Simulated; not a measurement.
# Tl2Cl2Br, r2SCAN: a self-consistent calculation at fixed positions

Program: an electronic-structure code (development build), plane waves with its own PAW datasets. The cell is a crystal's, with a point defect. It was generated, and needn't be a real material.

## Input

Lengths are in Å, energies in eV and positions fractional. Keys for the starting density, mixing and convergence are left out.

```yaml
crystal:
  lattice:
    - [4.10063, 0.038271, -4.059851]
    - [0.068997, 4.22446, 0.030726]
    - [4.191342, 0.099723, 4.150562]
  atoms:
    - { symbol: Tl, position: [0.016743, 0.998314, 0.990983] }
    - { symbol: Tl, position: [0.498011, 0.003736, 0.539893] }
    - { symbol: Cl, position: [0.991728, 0.490391, 0.48665] }
    - { symbol: Cl, position: [0.52198, 0.476156, 0.013488] }
    - { symbol: Br, position: [0.756498, 0.41505, 0.295062] }
kpoints:
  mp_grid: { grid: [3, 4, 3], shift: [0.0, 0.0, 0.0] }
magnetization:
  spin_polarized: false
scf:
  occupations: { method: tetrahedron }
  lower_state_search: "off"
hamiltonian:
  pseudopotentials: { kind: paw }
  xc: r2scan
basis:
  ecutwfc: 500
```

## Result

- Free energy: -27873.7660 eV per cell, -5574.7532 eV per atom (its zero depends on the PAW datasets)
- Valence electrons: 47
- k-points at the start of the run: 19
- Spin: not polarised

Electrons near each atom are the smooth valence density's integral over a sphere (radii in Å: Tl 1.40, Cl 1.28, Br 1.40). The spheres may overlap, only waves up to 11 Å⁻¹ are summed, and the values aren't ionic charges.

| Atom | Electrons |
|---|---|
| Tl 1 | 11.17 |
| Tl 2 | 11.23 |
| Cl 3 | 6.73 |
| Cl 4 | 6.36 |
| Br 5 | 7.18 |

Long-wave Fourier components of the smooth valence density, as its integral over the cell times exp(-iG·r), in electrons:

| h k l | d, Å | Re | Im |
|---|---|---|---|
| 0 0 1 | 5.896 | -1.10 | -2.91 |
| 1 0 0 | 5.770 | 0.12 | 5.19 |
| 0 1 0 | 4.222 | 4.71 | -3.32 |
| 1 0 1 | 4.144 | 12.2 | -3.49 |
| 1 0 -1 | 4.104 | 3.83 | 0.32 |
| 0 1 1 | 3.489 | -0.75 | 6.42 |
| 1 1 0 | 3.428 | 1.68 | -4.12 |
| 1 -1 0 | 3.387 | -1.95 | -5.13 |
| 0 1 -1 | 3.380 | 2.61 | -5.48 |
| 1 1 1 | 3.007 | 17.8 | -2.20 |
| 1 -1 -1 | 2.964 | 22.6 | -1.03 |
| 0 0 2 | 2.948 | 17.2 | -1.06 |
| 1 1 -1 | 2.922 | 21.7 | 2.90 |
| 1 -1 1 | 2.910 | 18.0 | -0.79 |

This state isn't known to be the ground state.
